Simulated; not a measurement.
# F12Sb2Ba, LDA: a self-consistent calculation at fixed positions

Program: an electronic-structure code (development build), plane waves with its own PAW datasets. The cell is disordered. It was generated, and needn't be a real material.

## Input

Lengths are in Å, energies in eV and positions fractional. Keys for the starting density, mixing and convergence are left out.

```yaml
crystal:
  lattice:
    - [6.745242, 0.243666, -0.751313]
    - [0.665008, 5.523553, -0.47093]
    - [0.653084, -0.241976, 5.204156]
  atoms:
    - { symbol: F, position: [0.746264, 0.010097, 0.266003] }
    - { symbol: Sb, position: [0.114244, 0.559114, 0.4142] }
    - { symbol: Sb, position: [0.423563, 0.573106, 0.01061] }
    - { symbol: F, position: [0.955588, 0.171105, 0.335854] }
    - { symbol: F, position: [0.820048, 0.396895, 0.575579] }
    - { symbol: F, position: [0.758417, 0.626231, 0.356374] }
    - { symbol: F, position: [0.613211, 0.843741, 0.82351] }
    - { symbol: F, position: [0.715136, 0.344797, 0.166384] }
    - { symbol: F, position: [0.746354, 0.100741, 0.616542] }
    - { symbol: F, position: [0.49817, 0.463522, 0.551386] }
    - { symbol: F, position: [0.458097, 0.242878, 0.276386] }
    - { symbol: F, position: [0.58128, 0.893406, 0.485951] }
    - { symbol: F, position: [0.910472, 0.746551, 0.091343] }
    - { symbol: Ba, position: [0.151045, 0.100904, 0.827919] }
    - { symbol: F, position: [0.768542, 0.545425, 0.899481] }
kpoints:
  mp_grid: { grid: [3, 4, 4], shift: [0.5, 0.0, 0.5] }
magnetization:
  spin_polarized: false
scf:
  occupations: { method: gaussian, width: 0.1397 }
  lower_state_search: "off"
hamiltonian:
  pseudopotentials: { kind: paw }
  xc: lda
basis:
  ecutwfc: 420
```

## Result

- Free energy: -27943.8555 eV per cell, -1862.9237 eV per atom (its zero depends on the PAW datasets)
- Energy extrapolated to zero smearing: -27943.7930 eV per cell
- Valence electrons: 124
- k-points at the start of the run: 24
- Spin: not polarised

Electrons near each atom are the smooth valence density's integral over a sphere (radii in Å: F 0.96, Sb 1.40, Ba 1.40). The spheres may overlap, only waves up to 11 Å⁻¹ are summed, and the values aren't ionic charges.

| Atom | Electrons |
|---|---|
| F 1 | 6.48 |
| Sb 2 | 12.79 |
| Sb 3 | 12.72 |
| F 4 | 6.60 |
| F 5 | 6.53 |
| F 6 | 6.57 |
| F 7 | 6.53 |
| F 8 | 6.54 |
| F 9 | 6.52 |
| F 10 | 6.57 |
| F 11 | 6.57 |
| F 12 | 6.49 |
| F 13 | 6.56 |
| Ba 14 | 7.27 |
| F 15 | 6.56 |

Long-wave Fourier components of the smooth valence density, as the integral over the cell of the density times exp(-iG·r), in electrons:

| h k l | d, Å | Re | Im |
|---|---|---|---|
| 1 0 0 | 6.697 | -7.08 | 29.6 |
| 0 1 0 | 5.470 | -19.2 | 0.97 |
| 0 0 1 | 5.213 | -10.6 | -15.3 |
| 1 1 0 | 4.629 | 2.77 | 3.27 |
| 1 0 1 | 4.178 | -2.38 | -11.7 |
| 1 0 -1 | 4.052 | -9.74 | 0.33 |
| 0 1 -1 | 4.018 | 2.54 | 5.39 |
| 1 -1 0 | 3.930 | 2.52 | 8.85 |
| 1 1 -1 | 3.604 | -10.3 | -6.18 |
| 0 1 1 | 3.570 | -6.51 | 15.0 |
| 2 0 0 | 3.349 | -3.86 | -1.51 |
| 1 1 1 | 3.335 | 23.0 | -7.79 |
| 1 -1 1 | 3.306 | 12.9 | -5.65 |
| 2 1 0 | 3.093 | 3.22 | -7.93 |

This state isn't known to be the ground state.
